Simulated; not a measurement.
# Pd3Gd3Sn3, r2SCAN +U: a self-consistent calculation at fixed positions

Program: an electronic-structure code (development build), plane waves with its own PAW datasets. The cell is a known structure type with other elements put in, at an estimated volume. It was generated, and needn't be a real material.

## Input

Lengths are in Å, energies in eV and positions fractional. Keys for the starting density, mixing and convergence are left out.

```yaml
crystal:
  lattice:
    - [7.505811, 0.0, 0.0]
    - [-3.752906, 6.500227, 0.0]
    - [0.0, 0.0, 4.012948]
  atoms:
    - { symbol: Pd, position: [0.3333, 0.6667, 0.0] }
    - { symbol: Pd, position: [0.6667, 0.3333, 0.0] }
    - { symbol: Gd, position: [0.605, 0.0, 0.5] }
    - { symbol: Gd, position: [0.395, 0.395, 0.5] }
    - { symbol: Gd, position: [0.0, 0.605, 0.5] }
    - { symbol: Pd, position: [0.0, 0.0, 0.5] }
    - { symbol: Sn, position: [0.265, 0.0, 0.0] }
    - { symbol: Sn, position: [0.735, 0.735, 0.0] }
    - { symbol: Sn, position: [0.0, 0.265, 0.0] }
kpoints:
  mp_grid: { grid: [3, 3, 5], shift: [0.0, 0.0, 0.5] }
magnetization:
  spin_polarized: false
scf:
  occupations: { method: gaussian, width: 0.27 }
hamiltonian:
  pseudopotentials: { kind: paw }
  xc: r2scan
  hubbard:
    projectors: atomic
    sites:
      - { species: Gd, l: f, u_eff: 3.29 }
      - { species: Pd, l: d, u_eff: 2.08 }
basis:
  ecutwfc: 500
```

## Result

- Free energy: -67093.6114 eV per cell, -7454.8457 eV per atom (its zero depends on the PAW datasets)
- Energy extrapolated to zero smearing: -67093.4868 eV per cell
- Valence electrons: 150
- k-points at the start of the run: 12
- Spin: not polarised

Electrons near each atom are the smooth valence density's integral over a sphere (radii in Å: Pd 1.40, Gd 1.40, Sn 1.40). The spheres may overlap, only waves up to 11 Å⁻¹ are summed, and the values aren't ionic charges.

| Atom | Electrons |
|---|---|
| Pd 1 | 17.47 |
| Pd 2 | 17.47 |
| Gd 3 | 15.96 |
| Gd 4 | 15.95 |
| Gd 5 | 15.96 |
| Pd 6 | 17.50 |
| Sn 7 | 12.38 |
| Sn 8 | 12.38 |
| Sn 9 | 12.38 |

Eigenvalues of the Hubbard occupation matrices (for one spin):

- Pd 1 4d: 0.97 0.97 0.98 0.98 0.98
- Pd 2 4d: 0.97 0.97 0.98 0.98 0.98
- Gd 3 4f: 0.00 0.00 0.00 0.96 0.97 0.97 0.98
- Gd 4 4f: 0.00 0.00 0.00 0.96 0.97 0.97 0.98
- Gd 5 4f: 0.00 0.00 0.00 0.96 0.97 0.97 0.98
- Pd 6 4d: 0.95 0.95 0.98 0.98 0.99

Long-wave Fourier components of the smooth valence density, as the integral over the cell of the density times exp(-iG·r), in electrons:

| h k l | d, Å | Re | Im |
|---|---|---|---|
| 0 1 0 | 6.500 | 0.84 | 0.00 |
| 1 0 0 | 6.500 | 0.84 | 0.00 |
| 1 -1 0 | 6.500 | 0.82 | 0.00 |
| 0 0 1 | 4.013 | 5.52 | 0.00 |
| 1 1 0 | 3.753 | 12.7 | 6.30 |
| 1 -2 0 | 3.753 | 12.7 | 6.30 |
| 2 -1 0 | 3.753 | 12.7 | -6.30 |
| 0 1 1 | 3.415 | -11.7 | 0.00 |
| 0 1 -1 | 3.415 | -11.7 | 0.00 |
| 1 0 1 | 3.415 | -11.7 | 0.00 |
| 1 0 -1 | 3.415 | -11.7 | 0.00 |
| 1 -1 1 | 3.415 | -11.7 | 0.00 |
| 1 -1 -1 | 3.415 | -11.7 | 0.00 |
| 0 2 0 | 3.250 | 8.44 | 0.00 |

This state isn't known to be the ground state. Spin polarisation was switched off, and a magnetic state may lie much lower.
